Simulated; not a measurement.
# Te5Cr2Sn2, r2SCAN: a self-consistent calculation at fixed positions

Program: an electronic-structure code (development build), plane waves with its own PAW datasets. The cell is a crystal's, with a point defect. It was generated, and needn't be a real material.

## Input

Lengths are in Å, energies in eV and positions fractional. Keys for the starting density, mixing and convergence are left out.

```yaml
crystal:
  lattice:
    - [7.108169, -0.026311, 0.027254]
    - [-3.576871, 6.198329, -0.005927]
    - [-3.534403, 2.083779, 7.022191]
  atoms:
    - { symbol: Te, position: [0.915379, 0.724704, 0.742671] }
    - { symbol: Te, position: [0.269215, 0.461019, 0.753261] }
    - { symbol: Te, position: [0.552993, 0.079727, 0.747296] }
    - { symbol: Te, position: [0.0824, 0.296998, 0.248343] }
    - { symbol: Te, position: [0.430669, 0.914169, 0.232974] }
    - { symbol: Cr, position: [0.36017, 0.674381, 0.986699] }
    - { symbol: Cr, position: [0.65905, 0.345413, 0.994984] }
    - { symbol: Sn, position: [0.078718, 0.952575, 0.224678] }
    - { symbol: Sn, position: [0.940684, 0.041415, 0.801127] }
kpoints:
  mp_grid: { grid: [3, 3, 3], shift: [0.0, 0.5, 0.5] }
magnetization:
  spin_polarized: false
scf:
  occupations: { method: gaussian, width: 0.11 }
  lower_state_search: "off"
hamiltonian:
  pseudopotentials: { kind: paw }
  xc: r2scan
basis:
  ecutwfc: 500
```

## Result

- Free energy: -53810.3688 eV per cell, -5978.9299 eV per atom (its zero depends on the PAW datasets)
- Energy extrapolated to zero smearing: -53810.3234 eV per cell
- Valence electrons: 136
- k-points at the start of the run: 14
- Spin: not polarised

Electrons near each atom are the smooth valence density's integral over a sphere (radii in Å: Te 1.40, Cr 1.40, Sn 1.40). The spheres may overlap, only waves up to 11 Å⁻¹ are summed, and the values aren't ionic charges.

| Atom | Electrons |
|---|---|
| Te 1 | 14.22 |
| Te 2 | 14.14 |
| Te 3 | 14.10 |
| Te 4 | 14.16 |
| Te 5 | 14.13 |
| Cr 6 | 12.91 |
| Cr 7 | 12.79 |
| Sn 8 | 12.32 |
| Sn 9 | 12.46 |

Long-wave Fourier components of the smooth valence density, as its integral over the cell times exp(-iG·r), in electrons:

| h k l | d, Å | Re | Im |
|---|---|---|---|
| 0 0 1 | 7.033 | 32.4 | 15.3 |
| 0 1 0 | 5.931 | 14.4 | -1.21 |
| 1 -1 -1 | 5.925 | -8.16 | -5.13 |
| 1 0 0 | 5.911 | 3.52 | -15.1 |
| 1 -1 0 | 5.347 | -5.94 | 10.7 |
| 0 1 1 | 5.342 | -10.0 | -11.5 |
| 1 0 -1 | 5.290 | 8.10 | 3.02 |
| 1 0 1 | 4.018 | -26.1 | -2.79 |
| 0 1 -1 | 4.008 | -2.20 | 10.7 |
| 1 -1 -2 | 4.002 | -1.88 | -12.9 |
| 1 -2 -1 | 3.578 | 13.9 | 6.29 |
| 1 1 0 | 3.555 | 9.35 | 7.61 |
| 2 -1 -1 | 3.554 | 13.9 | -13.8 |
| 0 0 2 | 3.517 | -48.4 | 1.87 |

This state isn't known to be the ground state.
